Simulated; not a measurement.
# Tl2KO2, PBE: a self-consistent calculation at fixed positions

Program: an electronic-structure code (development build), plane waves with its own PAW datasets. The cell is a crystal's, with a point defect. It was generated, and needn't be a real material.

## Input

Lengths are in Å, energies in eV and positions fractional. Keys for the starting density, mixing and convergence are left out.

```yaml
crystal:
  lattice:
    - [0.087518, 3.688067, 0.108921]
    - [6.32234, -1.688502, 0.114679]
    - [1.607785, -0.138148, -6.014129]
  atoms:
    - { symbol: Tl, position: [0.310855, 0.73807, 0.860067] }
    - { symbol: Tl, position: [0.651929, 0.258148, 0.138235] }
    - { symbol: K, position: [0.912547, 0.748731, 0.328147] }
    - { symbol: O, position: [0.753048, 0.493375, 0.797124] }
    - { symbol: O, position: [0.257037, 0.482598, 0.243616] }
kpoints:
  mp_grid: { grid: [5, 3, 3], shift: [0.5, 0.0, 0.0] }
magnetization:
  spin_polarized: false
scf:
  occupations: { method: fermi_dirac, width: 0.0308 }
  lower_state_search: "off"
hamiltonian:
  pseudopotentials: { kind: paw }
  xc: pbe
basis:
  ecutwfc: 420
```

## Result

- Free energy: -25558.6896 eV per cell, -5111.7379 eV per atom (its zero depends on the PAW datasets)
- Energy extrapolated to zero smearing: -25558.6821 eV per cell
- Valence electrons: 47
- k-points at the start of the run: 23
- Spin: not polarised

Electrons near each atom are the smooth valence density's integral over a sphere (radii in Å: Tl 1.40, K 1.40, O 0.95). The spheres may overlap, only waves up to 11 Å⁻¹ are summed, and the values aren't ionic charges.

| Atom | Electrons |
|---|---|
| Tl 1 | 11.17 |
| Tl 2 | 11.18 |
| K 3 | 7.87 |
| O 4 | 5.44 |
| O 5 | 5.45 |

Long-wave Fourier components of the smooth valence density, as its integral over the cell times exp(-iG·r), in electrons:

| h k l | d, Å | Re | Im |
|---|---|---|---|
| 0 1 0 | 6.185 | -12.9 | 6.53 |
| 0 0 1 | 6.047 | 12.2 | -6.72 |
| 0 1 1 | 4.942 | -12.0 | -3.29 |
| 0 1 -1 | 3.892 | 6.00 | -3.02 |
| 1 0 0 | 3.588 | -3.02 | 2.09 |
| 1 -1 0 | 3.470 | -10.0 | -6.26 |
| 1 -1 -1 | 3.179 | -8.45 | 4.18 |
| 1 0 1 | 3.102 | -3.51 | -3.11 |
| 0 2 0 | 3.093 | -10.2 | 0.93 |
| 1 0 -1 | 3.069 | -9.34 | 1.91 |
| 0 2 1 | 3.060 | -3.34 | 4.30 |
| 0 0 2 | 3.024 | -13.6 | 6.30 |
| 0 1 2 | 3.009 | -9.59 | -4.63 |
| 1 -1 1 | 2.865 | -8.92 | -3.58 |

This state isn't known to be the ground state.
